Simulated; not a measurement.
# O6Bi2, a composed functional: a self-consistent calculation at fixed positions

Program: an electronic-structure code (development build), plane waves with its own PAW datasets. The cell is a crystal's, with a point defect. It was generated, and needn't be a real material.

## Input

Lengths are in Å, energies in eV and positions fractional. Keys for the starting density, mixing and convergence are left out.

```yaml
crystal:
  lattice:
    - [1.987211, 3.460983, 0.003423]
    - [-1.993684, 3.464721, -0.005294]
    - [0.021335, -0.002643, 9.764259]
  atoms:
    - { symbol: O, position: [0.664234, 0.655442, 0.659394] }
    - { symbol: O, position: [0.335938, 0.330919, 0.337239] }
    - { symbol: O, position: [0.660164, 0.667255, 0.947757] }
    - { symbol: O, position: [0.322979, 0.33705, 0.058581] }
    - { symbol: Bi, position: [0.666018, 0.690702, 0.357698] }
    - { symbol: Bi, position: [0.335653, 0.321933, 0.642958] }
    - { symbol: O, position: [0.993765, 0.001528, 0.212008] }
    - { symbol: O, position: [0.01218, 0.004306, 0.787695] }
kpoints:
  mp_grid: { grid: [5, 5, 2], shift: [0.0, 0.0, 0.0] }
magnetization:
  spin_polarized: false
scf:
  occupations: { method: fermi_dirac }
  lower_state_search: "off"
hamiltonian:
  pseudopotentials: { kind: paw }
  xc:
    exchange: { pbe: { weight: 1.0, kappa: 1.134, mu: 0.1706 } }
    correlation: pbe
basis:
  ecutwfc: 420
```

## Result

- Free energy: -27996.9849 eV per cell, -3499.6231 eV per atom (its zero depends on the PAW datasets)
- Energy extrapolated to zero smearing: -27996.8043 eV per cell
- Valence electrons: 66
- k-points at the start of the run: 26
- Spin: not polarised

Electrons near each atom are the smooth valence density's integral over a sphere (radii in Å: O 0.95, Bi 1.40). The spheres may overlap, only waves up to 11 Å⁻¹ are summed, and the values aren't ionic charges.

| Atom | Electrons |
|---|---|
| O 1 | 5.52 |
| O 2 | 5.52 |
| O 3 | 5.00 |
| O 4 | 5.00 |
| Bi 5 | 12.57 |
| Bi 6 | 12.56 |
| O 7 | 5.26 |
| O 8 | 5.26 |

Long-wave Fourier components of the smooth valence density, as its integral over the cell times exp(-iG·r), in electrons:

| h k l | d, Å | Re | Im |
|---|---|---|---|
| 0 0 1 | 9.764 | -9.61 | -0.24 |
| 0 0 2 | 4.882 | -11.1 | -0.42 |
| 1 1 0 | 3.463 | -10.0 | -0.27 |
| 0 1 0 | 3.454 | -7.37 | -0.05 |
| 1 0 0 | 3.449 | -9.00 | -0.36 |
| 1 1 -1 | 3.264 | 6.96 | -1.31 |
| 1 1 1 | 3.263 | 6.16 | 0.57 |
| 0 1 -1 | 3.260 | 2.13 | 0.54 |
| 1 0 1 | 3.255 | 8.48 | -0.42 |
| 0 0 3 | 3.255 | 23.0 | -0.08 |
| 0 1 1 | 3.252 | 7.59 | -0.69 |
| 1 0 -1 | 3.248 | 3.73 | -0.22 |
| 1 1 -2 | 2.825 | -16.5 | 0.28 |
| 0 1 -2 | 2.825 | 3.52 | -0.42 |

This state isn't known to be the ground state.
